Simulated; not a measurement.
# Sn2Co4, a composed functional: a self-consistent calculation at fixed positions

Program: an electronic-structure code (development build), plane waves with its own PAW datasets. The cell is strained, with displaced atoms. It was generated, and needn't be a real material.

## Input

Lengths are in Å, energies in eV and positions fractional. Keys for the starting density, mixing and convergence are left out.

```yaml
crystal:
  lattice:
    - [4.153139, -0.003146, -0.002755]
    - [-2.079294, 3.625392, 0.019269]
    - [-0.003473, 0.026044, 5.281728]
  atoms:
    - { symbol: Sn, position: [0.31813, 0.663256, 0.268163] }
    - { symbol: Sn, position: [0.653853, 0.328161, 0.745416] }
    - { symbol: Co, position: [0.314677, 0.646139, 0.74417] }
    - { symbol: Co, position: [0.706937, 0.361135, 0.240347] }
    - { symbol: Co, position: [0.028524, 0.974522, 0.001919] }
    - { symbol: Co, position: [0.975726, 0.008746, 0.501367] }
kpoints:
  mp_grid: { grid: [5, 5, 4], shift: [0.0, 0.5, 0.0] }
magnetization:
  spin_polarized: false
scf:
  occupations: { method: fermi_dirac }
  lower_state_search: "off"
hamiltonian:
  pseudopotentials: { kind: paw }
  xc: { exchange: r2scan, correlation: pbe }
basis:
  ecutwfc: 500
```

## Result

- Free energy: -32597.5267 eV per cell, -5432.9211 eV per atom (its zero depends on the PAW datasets)
- Energy extrapolated to zero smearing: -32597.4022 eV per cell
- Valence electrons: 96
- k-points at the start of the run: 51
- Spin: not polarised

Electrons near each atom are the smooth valence density's integral over a sphere (radii in Å: Sn 1.40, Co 1.39). The spheres may overlap, only waves up to 11 Å⁻¹ are summed, and the values aren't ionic charges.

| Atom | Electrons |
|---|---|
| Sn 1 | 12.78 |
| Sn 2 | 12.69 |
| Co 3 | 17.17 |
| Co 4 | 17.20 |
| Co 5 | 16.76 |
| Co 6 | 16.82 |

Long-wave Fourier components of the smooth valence density, as its integral over the cell times exp(-iG·r), in electrons:

| h k l | d, Å | Re | Im |
|---|---|---|---|
| 0 0 1 | 5.282 | -1.27 | 0.04 |
| 0 1 0 | 3.624 | 0.74 | 1.59 |
| 1 -1 0 | 3.606 | 2.26 | -1.68 |
| 1 0 0 | 3.601 | 8.78 | -0.56 |
| 0 1 1 | 3.002 | -5.35 | 1.94 |
| 1 -1 -1 | 2.986 | 7.58 | -10.2 |
| 1 0 1 | 2.981 | 10.2 | -5.33 |
| 0 1 -1 | 2.974 | 5.85 | 0.41 |
| 1 0 -1 | 2.970 | -9.28 | 0.58 |
| 1 -1 1 | 2.970 | -7.64 | -6.68 |
| 0 0 2 | 2.641 | -14.3 | -1.57 |
| 0 1 2 | 2.144 | 36.7 | 1.33 |
| 1 -1 -2 | 2.137 | 37.6 | -1.43 |
| 1 0 2 | 2.133 | 34.0 | -0.46 |

This state isn't known to be the ground state.
